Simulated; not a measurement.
# Se8Cu4Ce4, PBE: a self-consistent calculation at fixed positions

Program: an electronic-structure code (development build), plane waves with its own PAW datasets. The cell is disordered. It was generated, and needn't be a real material.

## Input

Lengths are in Å, energies in eV and positions fractional. Keys for the starting density, mixing and convergence are left out.

```yaml
crystal:
  lattice:
    - [8.144526, 1.312529, 0.912983]
    - [1.609514, 7.503661, -0.081815]
    - [-0.150847, -0.969628, 6.390757]
  atoms:
    - { symbol: Se, position: [0.029317, 0.904591, 0.421516] }
    - { symbol: Se, position: [0.862305, 0.063924, 0.78136] }
    - { symbol: Se, position: [0.778541, 0.544861, 0.804237] }
    - { symbol: Se, position: [0.468752, 0.732901, 0.812604] }
    - { symbol: Se, position: [0.822444, 0.145186, 0.177659] }
    - { symbol: Se, position: [0.065724, 0.264031, 0.202747] }
    - { symbol: Se, position: [0.973359, 0.611753, 0.544256] }
    - { symbol: Se, position: [0.231366, 0.688194, 0.631004] }
    - { symbol: Cu, position: [0.602772, 0.449329, 0.075021] }
    - { symbol: Cu, position: [0.863526, 0.794172, 0.040263] }
    - { symbol: Cu, position: [0.263973, 0.453254, 0.286799] }
    - { symbol: Cu, position: [0.168295, 0.836087, 0.032192] }
    - { symbol: Ce, position: [0.43209, 0.847769, 0.357776] }
    - { symbol: Ce, position: [0.565174, 0.332038, 0.568824] }
    - { symbol: Ce, position: [0.132366, 0.240969, 0.721457] }
    - { symbol: Ce, position: [0.510448, 0.094763, 0.975368] }
kpoints:
  mp_grid: { grid: [3, 3, 3], shift: [0.5, 0.0, 0.0] }
magnetization:
  spin_polarized: false
scf:
  occupations: { method: fermi_dirac }
  lower_state_search: "off"
hamiltonian:
  pseudopotentials: { kind: paw }
  xc: pbe
basis:
  ecutwfc: 420
```

## Result

- Free energy: -96555.8989 eV per cell, -6034.7437 eV per atom (its zero depends on the PAW datasets)
- Energy extrapolated to zero smearing: -96555.3057 eV per cell
- Valence electrons: 252
- k-points at the start of the run: 14
- Spin: not polarised

Electrons near each atom are the smooth valence density's integral over a sphere (radii in Å: Se 1.40, Cu 1.40, Ce 1.40). The spheres may overlap, only waves up to 11 Å⁻¹ are summed, and the values aren't ionic charges.

| Atom | Electrons |
|---|---|
| Se 1 | 15.11 |
| Se 2 | 15.14 |
| Se 3 | 15.18 |
| Se 4 | 15.25 |
| Se 5 | 15.17 |
| Se 6 | 14.96 |
| Se 7 | 15.11 |
| Se 8 | 15.28 |
| Cu 9 | 18.37 |
| Cu 10 | 18.27 |
| Cu 11 | 18.38 |
| Cu 12 | 18.36 |
| Ce 13 | 9.33 |
| Ce 14 | 9.33 |
| Ce 15 | 9.32 |
| Ce 16 | 9.39 |

Long-wave Fourier components of the smooth valence density, as its integral over the cell times exp(-iG·r), in electrons:

| h k l | d, Å | Re | Im |
|---|---|---|---|
| 1 0 0 | 7.680 | 32.0 | -0.72 |
| 0 1 0 | 7.021 | -9.78 | 24.0 |
| 1 1 0 | 6.546 | 44.6 | 11.7 |
| 0 0 1 | 6.325 | 26.9 | -4.04 |
| 0 1 -1 | 5.244 | 39.5 | 1.89 |
| 1 0 1 | 5.229 | -29.2 | 20.3 |
| 1 1 -1 | 4.725 | -7.39 | -11.2 |
| 1 0 -1 | 4.597 | 3.89 | 39.9 |
| 1 -1 0 | 4.421 | 6.94 | -1.46 |
| 1 1 1 | 4.391 | 29.2 | -18.3 |
| 0 1 1 | 4.296 | -12.0 | -3.23 |
| 2 1 0 | 4.072 | -3.54 | 21.3 |
| 1 -1 1 | 4.021 | 29.1 | -23.0 |
| 2 0 0 | 3.840 | 2.52 | 1.57 |

This state isn't known to be the ground state.
